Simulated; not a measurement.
# Sr2CuO2Cl2, PBEsol: a self-consistent calculation at fixed positions

Program: an electronic-structure code (development build), plane waves with its own PAW datasets. The cell is a slab in vacuum. It was generated, and needn't be a real material.

## Input

Lengths are in Å, energies in eV and positions fractional. Keys for the starting density, mixing and convergence are left out.

```yaml
crystal:
  lattice:
    - [8.250276, 0.0, 0.0]
    - [-0.937628, 3.827866, 0.0]
    - [0.0, 0.0, 12.715245]
  atoms:
    - { symbol: Sr, position: [0.275195, 0.612635, 0.134624] }
    - { symbol: Sr, position: [0.881958, 0.428918, 0.215853] }
    - { symbol: Cu, position: [0.983588, 0.02827, 0.032855] }
    - { symbol: O, position: [0.017538, 0.495811, 0.03139] }
    - { symbol: O, position: [0.078049, 0.022063, 0.166] }
    - { symbol: Cl, position: [0.658756, 0.776518, 0.077305] }
    - { symbol: Cl, position: [0.4897, 0.247581, 0.271728] }
kpoints:
  mp_grid: { grid: [3, 5, 1], shift: [0.0, 0.0, 0.0] }
magnetization:
  spin_polarized: false
scf:
  occupations: { method: gaussian, width: 0.0398 }
  lower_state_search: "off"
hamiltonian:
  pseudopotentials: { kind: paw }
  xc: pbesol
basis:
  ecutwfc: 420
```

## Result

- Free energy: -16822.3320 eV per cell, -2403.1903 eV per atom (its zero depends on the PAW datasets)
- Energy extrapolated to zero smearing: -16822.3293 eV per cell
- Valence electrons: 65
- k-points at the start of the run: 8
- Spin: not polarised

Electrons near each atom are the smooth valence density's integral over a sphere (radii in Å: Sr 1.40, Cu 1.40, O 0.95, Cl 1.28). The spheres may overlap, only waves up to 11 Å⁻¹ are summed, and the values aren't ionic charges.

| Atom | Electrons |
|---|---|
| Sr 1 | 8.05 |
| Sr 2 | 8.02 |
| Cu 3 | 18.99 |
| O 4 | 5.60 |
| O 5 | 5.60 |
| Cl 6 | 6.17 |
| Cl 7 | 6.17 |

Long-wave Fourier components of the smooth valence density, as the integral over the cell of the density times exp(-iG·r), in electrons:

| h k l | d, Å | Re | Im |
|---|---|---|---|
| 0 0 1 | 12.715 | 40.5 | -36.2 |
| 1 0 0 | 8.013 | 23.8 | 0.79 |
| 1 0 1 | 6.779 | 23.2 | -5.64 |
| 1 0 -1 | 6.779 | 24.9 | 6.65 |
| 0 0 2 | 6.358 | 7.94 | -29.1 |
| 1 0 2 | 4.981 | 14.5 | -11.5 |
| 1 0 -2 | 4.981 | 19.9 | 15.4 |
| 0 0 3 | 4.238 | 5.51 | -11.4 |
| 2 0 0 | 4.007 | 21.4 | 1.65 |
| 0 1 0 | 3.828 | 6.51 | -2.49 |
| 1 -1 0 | 3.826 | 9.84 | 5.05 |
| 2 0 1 | 3.821 | 17.9 | -8.39 |
| 2 0 -1 | 3.821 | 13.2 | 5.10 |
| 1 0 3 | 3.747 | 6.65 | -3.80 |

This state isn't known to be the ground state.
